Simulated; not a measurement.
# SeSc, r2SCAN: a self-consistent calculation at fixed positions

Program: an electronic-structure code (development build), plane waves with its own PAW datasets. The cell is a known structure type with other elements put in, then strained and with its atoms displaced. It was generated, and needn't be a real material.

## Input

Lengths are in Å, energies in eV and positions fractional. Keys for the starting density, mixing and convergence are left out.

```yaml
crystal:
  lattice:
    - [-0.083512, 2.902778, 2.794171]
    - [2.729979, 0.018672, 2.691988]
    - [2.75489, 2.825506, -0.006239]
  atoms:
    - { symbol: Se, position: [0.467944, 0.496635, 0.536492] }
    - { symbol: Sc, position: [0.043146, 0.946957, 0.966697] }
kpoints:
  mp_grid: { grid: [5, 6, 6], shift: [0.5, 0.0, 0.5] }
magnetization:
  spin_polarized: false
scf:
  occupations: { method: fermi_dirac }
  lower_state_search: "off"
hamiltonian:
  pseudopotentials: { kind: paw }
  xc: r2scan
basis:
  ecutwfc: 500
```

## Result

- Free energy: -7621.9685 eV per cell, -3810.9843 eV per atom (its zero depends on the PAW datasets)
- Energy extrapolated to zero smearing: -7621.9437 eV per cell
- Valence electrons: 27
- k-points at the start of the run: 90
- Spin: not polarised

Electrons near each atom are the smooth valence density's integral over a sphere (radii in Å: Se 1.40, Sc 1.40). The spheres may overlap, only waves up to 11 Å⁻¹ are summed, and the values aren't ionic charges.

| Atom | Electrons |
|---|---|
| Se 1 | 15.26 |
| Sc 2 | 9.56 |

Long-wave Fourier components of the smooth valence density, as the integral over the cell of the density times exp(-iG·r), in electrons:

| h k l | d, Å | Re | Im |
|---|---|---|---|
| 1 0 0 | 3.328 | -4.84 | -4.23 |
| 0 0 1 | 3.209 | -4.61 | 4.03 |
| 1 1 1 | 3.197 | -5.01 | 1.88 |
| 0 1 0 | 3.168 | -5.11 | 1.95 |
| 1 0 1 | 2.853 | 16.6 | -0.67 |
| 0 1 1 | 2.782 | 15.2 | 0.93 |
| 1 1 0 | 2.744 | 15.8 | 2.61 |
| 1 -1 0 | 2.012 | 11.1 | -0.93 |
| 2 1 1 | 2.012 | 11.8 | 1.52 |
| 1 0 -1 | 1.992 | 10.6 | 1.37 |
| 1 1 2 | 1.972 | 11.0 | 0.05 |
| 0 1 -1 | 1.945 | 11.2 | 2.36 |
| 1 2 1 | 1.917 | 10.6 | 2.27 |
| 2 0 1 | 1.743 | -3.41 | -2.28 |

This state isn't known to be the ground state.
